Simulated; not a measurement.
# V6Pd2, a composed functional: a self-consistent calculation at fixed positions

Program: an electronic-structure code (development build), plane waves with its own PAW datasets. The cell is a known structure type with other elements put in, then strained and with its atoms displaced. It was generated, and needn't be a real material.

## Input

Lengths are in Å, energies in eV and positions fractional. Keys for the starting density, mixing and convergence are left out.

```yaml
crystal:
  lattice:
    - [4.97785, -0.028245, 0.062881]
    - [-0.028245, 4.793779, 0.044146]
    - [0.062881, 0.044146, 4.794392]
  atoms:
    - { symbol: V, position: [0.245214, 0.999168, 0.523094] }
    - { symbol: V, position: [0.504123, 0.727992, 0.014932] }
    - { symbol: V, position: [0.755125, 0.995502, 0.483405] }
    - { symbol: V, position: [0.505795, 0.244015, 0.002571] }
    - { symbol: V, position: [0.980231, 0.457205, 0.750702] }
    - { symbol: V, position: [0.998314, 0.518871, 0.25309] }
    - { symbol: Pd, position: [0.022592, 0.02525, 0.001726] }
    - { symbol: Pd, position: [0.478677, 0.474222, 0.465113] }
kpoints:
  mp_grid: { grid: [4, 4, 4], shift: [0.5, 0.0, 0.0] }
magnetization:
  spin_polarized: false
scf:
  occupations: { method: gaussian, width: 0.0255 }
  lower_state_search: "off"
hamiltonian:
  pseudopotentials: { kind: paw }
  xc: { exchange: { pbe: 0.53, rpw86: 0.47 }, correlation: vwn5 }
basis:
  ecutwfc: 420
```

## Result

- Free energy: -31774.4466 eV per cell, -3971.8058 eV per atom (its zero depends on the PAW datasets)
- Energy extrapolated to zero smearing: -31774.4446 eV per cell
- Valence electrons: 114
- k-points at the start of the run: 32
- Spin: not polarised

Electrons near each atom are the smooth valence density's integral over a sphere (radii in Å: V 1.40, Pd 1.40). The spheres may overlap, only waves up to 11 Å⁻¹ are summed, and the values aren't ionic charges.

| Atom | Electrons |
|---|---|
| V 1 | 12.39 |
| V 2 | 12.40 |
| V 3 | 12.32 |
| V 4 | 12.47 |
| V 5 | 12.45 |
| V 6 | 12.41 |
| Pd 7 | 17.69 |
| Pd 8 | 17.69 |

Long-wave Fourier components of the smooth valence density, as the integral over the cell of the density times exp(-iG·r), in electrons:

| h k l | d, Å | Re | Im |
|---|---|---|---|
| 1 0 0 | 4.976 | 0.59 | -2.02 |
| 0 1 0 | 4.793 | -0.62 | -6.12 |
| 0 0 1 | 4.793 | 0.31 | -4.18 |
| 1 0 1 | 3.498 | 7.00 | 4.02 |
| 1 -1 0 | 3.473 | 9.12 | -0.10 |
| 1 1 0 | 3.432 | 8.27 | -2.53 |
| 0 1 1 | 3.421 | 9.78 | 2.90 |
| 1 0 -1 | 3.408 | 5.15 | -3.20 |
| 0 1 -1 | 3.358 | 2.17 | -3.76 |
| 1 1 1 | 2.832 | 6.96 | -8.36 |
| 1 -1 1 | 2.818 | 0.79 | -2.29 |
| 1 -1 -1 | 2.806 | 0.08 | 2.99 |
| 1 1 -1 | 2.750 | -4.93 | -4.43 |
| 2 0 0 | 2.488 | 33.2 | 0.91 |

This state isn't known to be the ground state.
